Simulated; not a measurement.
# TeSi2Al2B, PBE: a self-consistent calculation at fixed positions

Program: an electronic-structure code (development build), plane waves with its own PAW datasets. The cell is a crystal's, with a point defect. It was generated, and needn't be a real material.

## Input

Lengths are in Å, energies in eV and positions fractional. Keys for the starting density, mixing and convergence are left out.

```yaml
crystal:
  lattice:
    - [2.159967, 3.69418, 0.037845]
    - [-2.074701, 3.644952, -0.03071]
    - [0.119025, 0.007152, 7.238107]
  atoms:
    - { symbol: Te, position: [0.037855, 0.995517, 0.962242] }
    - { symbol: Si, position: [0.323946, 0.369572, 0.236218] }
    - { symbol: Si, position: [0.607734, 0.663191, 0.728804] }
    - { symbol: Al, position: [0.382579, 0.261339, 0.643882] }
    - { symbol: Al, position: [0.642445, 0.687488, 0.358922] }
    - { symbol: B, position: [0.152727, 0.014777, 0.67129] }
kpoints:
  mp_grid: { grid: [5, 5, 3], shift: [0.5, 0.5, 0.5] }
magnetization:
  spin_polarized: false
scf:
  occupations: { method: fermi_dirac }
  lower_state_search: "off"
hamiltonian:
  pseudopotentials: { kind: paw }
  xc: pbe
basis:
  ecutwfc: 420
```

## Result

- Free energy: -9476.7118 eV per cell, -1579.4520 eV per atom (its zero depends on the PAW datasets)
- Energy extrapolated to zero smearing: -9476.6585 eV per cell
- Valence electrons: 33
- k-points at the start of the run: 38
- Spin: not polarised

Electrons near each atom are the smooth valence density's integral over a sphere (radii in Å: Te 1.40, Si 1.40, Al 1.40, B 1.15). The spheres may overlap, only waves up to 11 Å⁻¹ are summed, and the values aren't ionic charges.

| Atom | Electrons |
|---|---|
| Te 1 | 14.13 |
| Si 2 | 3.11 |
| Si 3 | 3.87 |
| Al 4 | 2.69 |
| Al 5 | 1.99 |
| B 6 | 3.21 |

Long-wave Fourier components of the smooth valence density, as its integral over the cell times exp(-iG·r), in electrons:

| h k l | d, Å | Re | Im |
|---|---|---|---|
| 0 0 1 | 7.235 | 9.66 | 5.68 |
| 1 0 0 | 3.703 | 8.24 | -4.50 |
| 1 1 0 | 3.669 | 9.68 | -4.10 |
| 0 1 0 | 3.630 | 10.3 | 0.26 |
| 0 0 2 | 3.618 | 4.97 | 2.68 |
| 1 0 1 | 3.336 | 10.4 | 0.66 |
| 0 1 -1 | 3.280 | 10.2 | -4.04 |
| 1 1 1 | 3.274 | 13.1 | 2.15 |
| 1 1 -1 | 3.270 | 6.16 | -4.19 |
| 1 0 -1 | 3.258 | 9.15 | -4.40 |
| 0 1 1 | 3.209 | 8.01 | 4.30 |
| 1 0 2 | 2.627 | 7.53 | 2.46 |
| 0 1 -2 | 2.598 | 7.86 | -2.68 |
| 1 1 2 | 2.578 | 7.11 | 2.45 |

This state isn't known to be the ground state.
